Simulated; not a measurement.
# Cs2Cu2Lu2S6, r2SCAN: a self-consistent calculation at fixed positions

Program: an electronic-structure code (development build), plane waves with its own PAW datasets. The cell is a known structure type with other elements put in, at an estimated volume. It was generated, and needn't be a real material.

## Input

Lengths are in Å, energies in eV and positions fractional. Keys for the starting density, mixing and convergence are left out.

```yaml
crystal:
  lattice:
    - [4.02145987, 0.0, 0.0]
    - [2.01073044, -7.69011489, 0.0]
    - [0.0, 0.0, -10.34985357]
  atoms:
    - { symbol: Cs, position: [0.74072, 0.51856, 0.75] }
    - { symbol: Cs, position: [0.25928, 0.48144, 0.25] }
    - { symbol: Cu, position: [0.46559, 0.06882, 0.75] }
    - { symbol: Cu, position: [0.53441, 0.93118, 0.25] }
    - { symbol: Lu, position: [0.0, 0.0, 0.0] }
    - { symbol: Lu, position: [0.0, 0.0, 0.5] }
    - { symbol: S, position: [0.0545, 0.891, 0.75] }
    - { symbol: S, position: [0.9455, 0.109, 0.25] }
    - { symbol: S, position: [0.3845, 0.231, 0.9432] }
    - { symbol: S, position: [0.6155, 0.769, 0.4432] }
    - { symbol: S, position: [0.6155, 0.769, 0.0568] }
    - { symbol: S, position: [0.3845, 0.231, 0.5568] }
kpoints:
  mp_grid: { grid: [5, 3, 2], shift: [0.0, 0.5, 0.0] }
magnetization:
  spin_polarized: false
scf:
  occupations: { method: gaussian, width: 0.023 }
  lower_state_search: "off"
hamiltonian:
  pseudopotentials: { kind: paw }
  xc: r2scan
basis:
  ecutwfc: 500
```

## Result

- Free energy: -59573.9062 eV per cell, -4964.4922 eV per atom (its zero depends on the PAW datasets)
- Energy extrapolated to zero smearing: -59573.9038 eV per cell
- Valence electrons: 142
- k-points at the start of the run: 16
- Spin: not polarised

Electrons near each atom are the smooth valence density's integral over a sphere (radii in Å: Cs 1.40, Cu 1.40, Lu 1.40, S 1.32). The spheres may overlap, only waves up to 11 Å⁻¹ are summed, and the values aren't ionic charges.

| Atom | Electrons |
|---|---|
| Cs 1 | 6.69 |
| Cs 2 | 6.69 |
| Cu 3 | 18.51 |
| Cu 4 | 18.51 |
| Lu 5 | 22.77 |
| Lu 6 | 22.77 |
| S 7 | 5.36 |
| S 8 | 5.36 |
| S 9 | 5.33 |
| S 10 | 5.33 |
| S 11 | 5.33 |
| S 12 | 5.33 |

Long-wave Fourier components of the smooth valence density, as its integral over the cell times exp(-iG·r), in electrons:

| h k l | d, Å | Re | Im |
|---|---|---|---|
| 0 1 0 | 7.690 | 75.4 | 0.00 |
| 0 1 1 | 6.173 | 13.9 | 0.00 |
| 0 1 -1 | 6.173 | -13.9 | 0.00 |
| 0 0 2 | 5.175 | 1.56 | 0.00 |
| 0 1 2 | 4.293 | 15.7 | 0.00 |
| 0 1 -2 | 4.293 | 15.7 | 0.00 |
| 1 0 0 | 3.891 | 2.78 | 0.00 |
| 1 1 0 | 3.891 | 2.78 | 0.00 |
| 0 2 0 | 3.845 | 54.9 | 0.00 |
| 1 0 1 | 3.642 | 4.03 | 0.00 |
| 1 0 -1 | 3.642 | -4.03 | 0.00 |
| 1 1 1 | 3.642 | -4.03 | 0.00 |
| 1 1 -1 | 3.642 | 4.03 | 0.00 |
| 0 2 1 | 3.604 | 20.0 | 0.00 |

This state isn't known to be the ground state.
